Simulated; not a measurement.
# NClSr2, a composed functional: a self-consistent calculation at fixed positions

Program: an electronic-structure code (development build), plane waves with its own PAW datasets. The cell matches entry 1528370 of the Crystallography Open Database, at 1.018 times its volume per atom.

## Input

Lengths are in Å, energies in eV and positions fractional. Keys for the starting density, mixing and convergence are left out.

```yaml
crystal:
  lattice:
    - [1.95608013, 1.12934125, 7.008105]
    - [-1.95608013, 1.12934125, 7.008105]
    - [0.0, -2.25868249, 7.008105]
  atoms:
    - { symbol: "N", position: [0.5, 0.5, 0.5] }
    - { symbol: Cl, position: [0.0, 0.0, 0.0] }
    - { symbol: Sr, position: [0.2308, 0.2308, 0.2308] }
    - { symbol: Sr, position: [0.7692, 0.7692, 0.7692] }
kpoints:
  mp_grid: { grid: [5, 5, 5], shift: [0.0, 0.0, 0.0] }
magnetization:
  spin_polarized: false
scf:
  occupations: { method: methfessel_paxton, width: 0.0796 }
  lower_state_search: "off"
hamiltonian:
  pseudopotentials: { kind: paw }
  xc: { exchange: r2scan, correlation: pbesol }
basis:
  ecutwfc: 500
```

## Result

- Free energy: -8603.1553 eV per cell, -2150.7888 eV per atom (its zero depends on the PAW datasets)
- Energy extrapolated to zero smearing: -8603.1553 eV per cell
- Valence electrons: 32
- k-points at the start of the run: 19
- Spin: not polarised

Electrons near each atom are the smooth valence density's integral over a sphere (radii in Å: N 1.02, Cl 1.28, Sr 1.40). The spheres may overlap, only waves up to 11 Å⁻¹ are summed, and the values aren't ionic charges.

| Atom | Electrons |
|---|---|
| N 1 | 4.73 |
| Cl 2 | 6.29 |
| Sr 3 | 8.10 |
| Sr 4 | 8.10 |

Long-wave Fourier components of the smooth valence density, as its integral over the cell times exp(-iG·r), in electrons:

| h k l | d, Å | Re | Im |
|---|---|---|---|
| 1 1 1 | 7.008 | -4.73 | 0.00 |
| 2 2 2 | 3.504 | 0.17 | 0.00 |
| 0 0 1 | 3.345 | 1.34 | 0.00 |
| 0 1 0 | 3.345 | 1.34 | 0.00 |
| 1 0 0 | 3.345 | 1.34 | 0.00 |
| 1 0 1 | 3.225 | -2.07 | 0.00 |
| 1 1 0 | 3.225 | -2.07 | 0.00 |
| 0 1 1 | 3.225 | -2.07 | 0.00 |
| 1 1 2 | 2.848 | 14.5 | 0.00 |
| 2 1 1 | 2.848 | 14.5 | 0.00 |
| 1 2 1 | 2.848 | 14.5 | 0.00 |
| 2 1 2 | 2.638 | 4.22 | 0.00 |
| 2 2 1 | 2.638 | 4.22 | 0.00 |
| 1 2 2 | 2.638 | 4.22 | 0.00 |

This state isn't known to be the ground state.
